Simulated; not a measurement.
# Te4Se2Eu2, PBE: a self-consistent calculation at fixed positions

Program: an electronic-structure code (development build), plane waves with its own PAW datasets. The cell is a known structure type with other elements put in, then strained and with its atoms displaced. It was generated, and needn't be a real material.

## Input

Lengths are in Å, energies in eV and positions fractional. Keys for the starting density, mixing and convergence are left out.

```yaml
crystal:
  lattice:
    - [4.464468, 0.137972, -0.046929]
    - [1.824291, -12.733462, -0.013193]
    - [0.047059, 0.003484, -4.207159]
  atoms:
    - { symbol: Te, position: [0.91969, 0.151386, 0.785599] }
    - { symbol: Te, position: [0.090282, 0.866698, 0.281577] }
    - { symbol: Te, position: [0.513422, 0.86682, 0.726322] }
    - { symbol: Te, position: [0.41508, 0.144597, 0.247422] }
    - { symbol: Se, position: [0.253147, 0.422897, 0.738456] }
    - { symbol: Se, position: [0.68115, 0.578204, 0.208656] }
    - { symbol: Eu, position: [0.168415, 0.648414, 0.796717] }
    - { symbol: Eu, position: [0.82489, 0.355763, 0.243269] }
kpoints:
  mp_grid: { grid: [4, 2, 4], shift: [0.0, 0.5, 0.5] }
magnetization:
  spin_polarized: false
scf:
  occupations: { method: fermi_dirac }
  lower_state_search: "off"
hamiltonian:
  pseudopotentials: { kind: paw }
  xc: pbe
basis:
  ecutwfc: 420
```

## Result

- Free energy: -56385.1645 eV per cell, -7048.1456 eV per atom (its zero depends on the PAW datasets)
- Energy extrapolated to zero smearing: -56384.2969 eV per cell
- Valence electrons: 130
- k-points at the start of the run: 16
- Spin: not polarised

Electrons near each atom are the smooth valence density's integral over a sphere (radii in Å: Te 1.40, Se 1.40, Eu 1.40). The spheres may overlap, only waves up to 11 Å⁻¹ are summed, and the values aren't ionic charges.

| Atom | Electrons |
|---|---|
| Te 1 | 14.04 |
| Te 2 | 14.08 |
| Te 3 | 14.09 |
| Te 4 | 14.03 |
| Se 5 | 15.01 |
| Se 6 | 15.03 |
| Eu 7 | 14.65 |
| Eu 8 | 14.65 |

Long-wave Fourier components of the smooth valence density, as its integral over the cell times exp(-iG·r), in electrons:

| h k l | d, Å | Re | Im |
|---|---|---|---|
| 0 1 0 | 12.784 | -8.27 | -1.47 |
| 0 2 0 | 6.392 | -2.08 | 1.08 |
| 1 0 0 | 4.438 | 4.29 | -6.79 |
| 1 1 0 | 4.345 | 6.03 | -7.12 |
| 0 3 0 | 4.261 | -21.4 | 4.94 |
| 0 0 1 | 4.206 | 5.21 | -0.29 |
| 1 -1 0 | 4.055 | -12.4 | 0.55 |
| 0 1 -1 | 3.996 | 1.13 | -0.49 |
| 0 1 1 | 3.995 | -12.2 | -1.15 |
| 1 2 0 | 3.852 | -1.73 | 2.08 |
| 0 2 -1 | 3.515 | -0.64 | -11.1 |
| 0 2 1 | 3.513 | 0.15 | -12.7 |
| 1 -2 0 | 3.469 | -11.1 | -2.35 |
| 1 3 0 | 3.260 | -2.92 | -0.76 |

This state isn't known to be the ground state.
